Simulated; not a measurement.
# YGe2Rh2, PBE with spin-orbit coupling: a self-consistent calculation at fixed positions

Program: an electronic-structure code (development build), plane waves with its own PAW datasets. The cell is strained, with displaced atoms. It was generated, and needn't be a real material.

## Input

Lengths are in Å, energies in eV and positions fractional. Keys for the starting density, mixing and convergence are left out.

```yaml
crystal:
  lattice:
    - [0.001152, 4.042367, 0.003172]
    - [4.042368, 0.001152, 0.00498]
    - [2.015566, 2.017814, -5.019227]
  atoms:
    - { symbol: "Y", position: [0.042307, 0.986472, 0.996817] }
    - { symbol: Ge, position: [0.397507, 0.428449, 0.233297] }
    - { symbol: Ge, position: [0.616784, 0.605807, 0.744752] }
    - { symbol: Rh, position: [0.693147, 0.231546, 0.526193] }
    - { symbol: Rh, position: [0.254733, 0.733664, 0.524847] }
kpoints:
  mp_grid: { grid: [5, 5, 4], shift: [0.5, 0.5, 0.5] }
magnetization:
  noncollinear: true
  spin_orbit: true
scf:
  occupations: { method: methfessel_paxton, width: 0.0198 }
hamiltonian:
  pseudopotentials: { kind: paw_fr }
  xc: pbe
basis:
  ecutwfc: 420
```

## Result

- Free energy: -25251.9555 eV per cell, -5050.3911 eV per atom (its zero depends on the PAW datasets)
- Energy extrapolated to zero smearing: -25251.9555 eV per cell
- Valence electrons: 73
- k-points at the start of the run: 50
- Spin: spinor wavefunctions, with every site's spin moment under 0.01 μB

Electrons near each atom are the smooth valence density's integral over a sphere (radii in Å: Y 1.40, Ge 1.40, Rh 1.40). The spheres may overlap, only waves up to 11 Å⁻¹ are summed, and the values aren't ionic charges.

| Atom | Electrons |
|---|---|
| Y 1 | 8.92 |
| Ge 2 | 13.47 |
| Ge 3 | 13.95 |
| Rh 4 | 16.70 |
| Rh 5 | 16.71 |

Long-wave Fourier components of the smooth valence density, as its integral over the cell times exp(-iG·r), in electrons:

| h k l | d, Å | Re | Im |
|---|---|---|---|
| 0 0 1 | 5.023 | -19.3 | 4.81 |
| 0 1 0 | 3.753 | -11.6 | 2.56 |
| 1 0 0 | 3.752 | -15.2 | -1.81 |
| 1 0 1 | 3.748 | -3.23 | -1.95 |
| 0 1 1 | 3.747 | -5.61 | 1.18 |
| 1 1 1 | 2.859 | 2.75 | -4.59 |
| 1 -1 0 | 2.858 | 3.02 | -1.62 |
| 0 1 -1 | 2.582 | 12.7 | -1.31 |
| 1 0 -1 | 2.581 | 18.2 | -1.27 |
| 1 0 2 | 2.577 | 13.5 | 0.77 |
| 0 1 2 | 2.576 | 18.5 | 1.00 |
| 0 0 2 | 2.512 | 3.99 | -7.93 |
| 1 1 0 | 2.488 | 26.3 | 3.15 |
| 1 -1 1 | 2.485 | 24.1 | -2.79 |

This state isn't known to be the ground state.
